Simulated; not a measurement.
# Sm2Rh5Ga9, a composed functional: a self-consistent calculation at fixed positions

Program: an electronic-structure code (development build), plane waves with its own PAW datasets. The cell is a known structure type with other elements put in, then strained and with its atoms displaced. It was generated, and needn't be a real material.

## Input

Lengths are in Å, energies in eV and positions fractional. Keys for the starting density, mixing and convergence are left out.

```yaml
crystal:
  lattice:
    - [-0.009827, 6.211501, -0.050274]
    - [5.95435, -0.009827, 0.044495]
    - [2.92346, 3.155977, -6.664652]
  atoms:
    - { symbol: Sm, position: [0.507018, 0.976383, 0.003103] }
    - { symbol: Sm, position: [0.012358, 0.499491, 0.043204] }
    - { symbol: Rh, position: [0.188894, 0.209941, 0.610734] }
    - { symbol: Rh, position: [0.814527, 0.82822, 0.375562] }
    - { symbol: Rh, position: [0.747143, 0.279393, 0.509644] }
    - { symbol: Rh, position: [0.261185, 0.827486, 0.49814] }
    - { symbol: Rh, position: [0.492334, 0.520663, 0.995725] }
    - { symbol: Ga, position: [0.512047, 0.419021, 0.722007] }
    - { symbol: Ga, position: [0.418948, 0.854605, 0.707011] }
    - { symbol: Ga, position: [0.864545, 0.828295, 0.697203] }
    - { symbol: Ga, position: [0.842552, 0.418653, 0.675887] }
    - { symbol: Ga, position: [0.535789, 0.168382, 0.308523] }
    - { symbol: Ga, position: [0.59074, 0.546645, 0.288428] }
    - { symbol: Ga, position: [0.151752, 0.579059, 0.281356] }
    - { symbol: Ga, position: [0.171316, 0.14681, 0.255762] }
    - { symbol: Ga, position: [0.032853, 0.988685, 0.987167] }
kpoints:
  mp_grid: { grid: [3, 4, 3], shift: [0.5, 0.5, 0.0] }
magnetization:
  spin_polarized: false
scf:
  occupations: { method: fermi_dirac }
  lower_state_search: "off"
hamiltonian:
  pseudopotentials: { kind: paw }
  xc:
    exchange: { pbe: { weight: 1.0, kappa: 0.972, mu: 0.1092 } }
    correlation: lda
basis:
  ecutwfc: 420
```

## Result

- Free energy: -82104.4836 eV per cell, -5131.5302 eV per atom (its zero depends on the PAW datasets)
- Energy extrapolated to zero smearing: -82103.7050 eV per cell
- Valence electrons: 234
- k-points at the start of the run: 18
- Spin: not polarised

Electrons near each atom are the smooth valence density's integral over a sphere (radii in Å: Sm 1.40, Rh 1.40, Ga 1.40). The spheres may overlap, only waves up to 11 Å⁻¹ are summed, and the values aren't ionic charges.

| Atom | Electrons |
|---|---|
| Sm 1 | 14.02 |
| Sm 2 | 14.11 |
| Rh 3 | 16.38 |
| Rh 4 | 16.35 |
| Rh 5 | 16.98 |
| Rh 6 | 16.67 |
| Rh 7 | 16.65 |
| Ga 8 | 13.17 |
| Ga 9 | 12.50 |
| Ga 10 | 12.42 |
| Ga 11 | 13.44 |
| Ga 12 | 12.78 |
| Ga 13 | 12.58 |
| Ga 14 | 12.48 |
| Ga 15 | 12.58 |
| Ga 16 | 12.14 |

Long-wave Fourier components of the smooth valence density, as its integral over the cell times exp(-iG·r), in electrons:

| h k l | d, Å | Re | Im |
|---|---|---|---|
| 0 0 1 | 6.661 | -23.4 | -4.02 |
| 1 0 1 | 5.665 | -12.8 | -12.2 |
| 1 0 0 | 5.594 | -9.85 | -0.84 |
| 0 1 0 | 5.466 | -4.59 | -0.49 |
| 0 1 1 | 5.406 | -8.28 | 10.0 |
| 1 -1 0 | 4.305 | 6.02 | -19.5 |
| 1 1 1 | 4.292 | 12.3 | 15.0 |
| 1 -1 1 | 3.652 | 11.7 | 12.1 |
| 1 0 2 | 3.640 | -3.48 | -14.7 |
| 1 1 2 | 3.609 | -6.82 | -0.42 |
| 1 1 0 | 3.606 | 8.51 | -12.4 |
| 0 1 -1 | 3.585 | -8.40 | 4.33 |
| 1 0 -1 | 3.585 | 0.51 | -4.63 |
| 1 -1 -1 | 3.580 | 9.04 | 13.7 |

This state isn't known to be the ground state.
